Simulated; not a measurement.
# AuTmSi, PBE: a self-consistent calculation at fixed positions

Program: an electronic-structure code (development build), plane waves with its own PAW datasets. The cell is a known structure type with other elements put in, then strained and with its atoms displaced. It was generated, and needn't be a real material.

## Input

Lengths are in Å, energies in eV and positions fractional. Keys for the starting density, mixing and convergence are left out.

```yaml
crystal:
  lattice:
    - [-0.05885, 3.178908, 3.176914]
    - [3.073354, 0.015782, 3.102282]
    - [3.107954, 3.138876, -0.018818]
  atoms:
    - { symbol: Au, position: [0.258822, 0.214756, 0.319682] }
    - { symbol: Tm, position: [0.5337, 0.509352, 0.439639] }
    - { symbol: Si, position: [0.969081, 0.049576, 0.996122] }
kpoints:
  mp_grid: { grid: [5, 5, 5], shift: [0.5, 0.0, 0.5] }
magnetization:
  spin_polarized: false
scf:
  occupations: { method: fermi_dirac }
  lower_state_search: "off"
hamiltonian:
  pseudopotentials: { kind: paw }
  xc: pbe
basis:
  ecutwfc: 420
```

## Result

- Free energy: -26697.0703 eV per cell, -8899.0234 eV per atom (its zero depends on the PAW datasets)
- Energy extrapolated to zero smearing: -26696.8720 eV per cell
- Valence electrons: 46
- k-points at the start of the run: 63
- Spin: not polarised

Electrons near each atom are the smooth valence density's integral over a sphere (radii in Å: Au 1.40, Tm 1.40, Si 1.40). The spheres may overlap, only waves up to 11 Å⁻¹ are summed, and the values aren't ionic charges.

| Atom | Electrons |
|---|---|
| Au 1 | 18.24 |
| Tm 2 | 21.19 |
| Si 3 | 3.32 |

Long-wave Fourier components of the smooth valence density, as its integral over the cell times exp(-iG·r), in electrons:

| h k l | d, Å | Re | Im |
|---|---|---|---|
| 1 0 0 | 3.692 | -16.2 | -9.60 |
| 0 0 1 | 3.631 | -20.3 | -18.7 |
| 1 1 1 | 3.601 | -11.9 | 10.9 |
| 0 1 0 | 3.577 | -12.7 | -12.5 |
| 1 0 1 | 3.151 | 6.47 | 8.75 |
| 1 1 0 | 3.148 | 4.81 | -6.48 |
| 0 1 1 | 3.119 | 4.60 | 7.33 |
| 1 0 -1 | 2.249 | 18.7 | -4.02 |
| 2 1 1 | 2.247 | 20.9 | -4.01 |
| 1 -1 0 | 2.225 | 20.7 | -4.12 |
| 1 1 2 | 2.208 | 17.6 | 0.60 |
| 0 1 -1 | 2.208 | 18.2 | -0.45 |
| 1 2 1 | 2.183 | 20.7 | 0.15 |
| 2 1 0 | 1.923 | -10.7 | 11.6 |

This state isn't known to be the ground state.
